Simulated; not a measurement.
# Pb2Bi2Cl2Sn4, PBE: a self-consistent calculation at fixed positions

Program: an electronic-structure code (development build), plane waves with its own PAW datasets. The cell is a known structure type with other elements put in, at an estimated volume. It was generated, and needn't be a real material.

## Input

Lengths are in Å, energies in eV and positions fractional. Keys for the starting density, mixing and convergence are left out.

```yaml
crystal:
  lattice:
    - [-6.314904, 0.0, 0.0]
    - [0.0, -6.256547, 0.0]
    - [3.157452, 0.0, 6.971982]
  atoms:
    - { symbol: Pb, position: [0.385, 0.75, 0.77] }
    - { symbol: Pb, position: [0.615, 0.25, 0.23] }
    - { symbol: Bi, position: [0.09, 0.75, 0.18] }
    - { symbol: Bi, position: [0.91, 0.25, 0.82] }
    - { symbol: Cl, position: [0.75, 0.75, 0.5] }
    - { symbol: Cl, position: [0.25, 0.25, 0.5] }
    - { symbol: Sn, position: [0.75, 0.0, 0.0] }
    - { symbol: Sn, position: [0.25, 0.5, 0.0] }
    - { symbol: Sn, position: [0.25, 0.0, 0.0] }
    - { symbol: Sn, position: [0.75, 0.5, 0.0] }
kpoints:
  mp_grid: { grid: [3, 3, 3], shift: [0.0, 0.5, 0.5] }
magnetization:
  spin_polarized: false
scf:
  occupations: { method: fermi_dirac, width: 0.127 }
  lower_state_search: "off"
hamiltonian:
  pseudopotentials: { kind: paw }
  xc: pbe
basis:
  ecutwfc: 420
```

## Result

- Free energy: -74851.8585 eV per cell, -7485.1858 eV per atom (its zero depends on the PAW datasets)
- Energy extrapolated to zero smearing: -74851.7513 eV per cell
- Valence electrons: 128
- k-points at the start of the run: 8
- Spin: not polarised

Electrons near each atom are the smooth valence density's integral over a sphere (radii in Å: Pb 1.40, Bi 1.40, Cl 1.28, Sn 1.40). The spheres may overlap, only waves up to 11 Å⁻¹ are summed, and the values aren't ionic charges.

| Atom | Electrons |
|---|---|
| Pb 1 | 12.22 |
| Pb 2 | 12.22 |
| Bi 3 | 13.35 |
| Bi 4 | 13.35 |
| Cl 5 | 6.11 |
| Cl 6 | 6.11 |
| Sn 7 | 12.70 |
| Sn 8 | 12.70 |
| Sn 9 | 12.70 |
| Sn 10 | 12.70 |

Long-wave Fourier components of the smooth valence density, as its integral over the cell times exp(-iG·r), in electrons:

| h k l | d, Å | Re | Im |
|---|---|---|---|
| 0 0 1 | 6.972 | 50.8 | 0.00 |
| 1 0 0 | 5.753 | 3.46 | 0.00 |
| 1 0 -1 | 5.753 | 3.46 | 0.00 |
| 0 1 1 | 4.657 | -0.59 | 0.00 |
| 0 1 -1 | 4.657 | 0.59 | 0.00 |
| 1 1 0 | 4.235 | 14.2 | 0.00 |
| 1 1 -1 | 4.235 | -14.2 | 0.00 |
| 1 -1 0 | 4.235 | -14.2 | 0.00 |
| 1 -1 -1 | 4.235 | 14.2 | 0.00 |
| 1 0 1 | 3.743 | 7.78 | 0.00 |
| 1 0 -2 | 3.743 | 7.78 | 0.00 |
| 0 0 2 | 3.486 | 17.1 | 0.00 |
| 1 1 1 | 3.212 | 38.0 | 0.00 |
| 1 1 -2 | 3.212 | -38.0 | 0.00 |

This state isn't known to be the ground state.
